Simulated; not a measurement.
# K3Ag3As2, a composed functional: a self-consistent calculation at fixed positions

Program: an electronic-structure code (development build), plane waves with its own PAW datasets. The cell matches entry 7209371 of the Crystallography Open Database, at 1.009 times its volume per atom.

## Input

Lengths are in Å, energies in eV and positions fractional. Keys for the starting density, mixing and convergence are left out.

```yaml
crystal:
  lattice:
    - [3.0036777, 1.73417006, 7.1372898]
    - [-3.0036777, 1.73417006, 7.1372898]
    - [0.0, -3.46835014, 7.1372898]
  atoms:
    - { symbol: K, position: [0.5, 0.5, 0.5] }
    - { symbol: Ag, position: [0.5, 0.5, 0.0] }
    - { symbol: Ag, position: [0.0, 0.5, 0.5] }
    - { symbol: Ag, position: [0.5, 0.0, 0.5] }
    - { symbol: K, position: [0.0926, 0.0926, 0.0926] }
    - { symbol: K, position: [0.9074, 0.9074, 0.9074] }
    - { symbol: As, position: [0.7544, 0.7544, 0.7544] }
    - { symbol: As, position: [0.2456, 0.2456, 0.2456] }
kpoints:
  mp_grid: { grid: [4, 4, 4], shift: [0.0, 0.0, 0.0] }
magnetization:
  spin_polarized: false
scf:
  occupations: { method: fermi_dirac, width: 0.0143 }
  lower_state_search: "off"
hamiltonian:
  pseudopotentials: { kind: paw }
  xc: { exchange: r2scan, correlation: pbe }
basis:
  ecutwfc: 500
```

## Result

- Free energy: -37169.8698 eV per cell, -4646.2337 eV per atom (its zero depends on the PAW datasets)
- Energy extrapolated to zero smearing: -37169.8698 eV per cell
- Valence electrons: 114
- k-points at the start of the run: 13
- Spin: not polarised

Electrons near each atom are the smooth valence density's integral over a sphere (radii in Å: K 1.40, Ag 1.40, As 1.40). The spheres may overlap, only waves up to 11 Å⁻¹ are summed, and the values aren't ionic charges.

| Atom | Electrons |
|---|---|
| K 1 | 7.80 |
| Ag 2 | 18.12 |
| Ag 3 | 18.12 |
| Ag 4 | 18.12 |
| K 5 | 7.84 |
| K 6 | 7.84 |
| As 7 | 14.15 |
| As 8 | 14.15 |

Long-wave Fourier components of the smooth valence density, as its integral over the cell times exp(-iG·r), in electrons:

| h k l | d, Å | Re | Im |
|---|---|---|---|
| 1 1 1 | 7.137 | 39.8 | 0.00 |
| 0 0 1 | 5.055 | -10.8 | 0.00 |
| 0 1 0 | 5.055 | -10.8 | 0.00 |
| 1 0 0 | 5.055 | -10.8 | 0.00 |
| 0 1 1 | 4.679 | -29.2 | 0.00 |
| 1 0 1 | 4.679 | -29.2 | 0.00 |
| 1 1 0 | 4.679 | -29.2 | 0.00 |
| 1 1 2 | 3.731 | 6.15 | 0.00 |
| 1 2 1 | 3.731 | 6.15 | 0.00 |
| 2 1 1 | 3.731 | 6.15 | 0.00 |
| 2 2 2 | 3.569 | 14.9 | 0.00 |
| 1 2 2 | 3.306 | -26.5 | 0.00 |
| 2 1 2 | 3.306 | -26.5 | 0.00 |
| 2 2 1 | 3.306 | -26.5 | 0.00 |

This state isn't known to be the ground state.
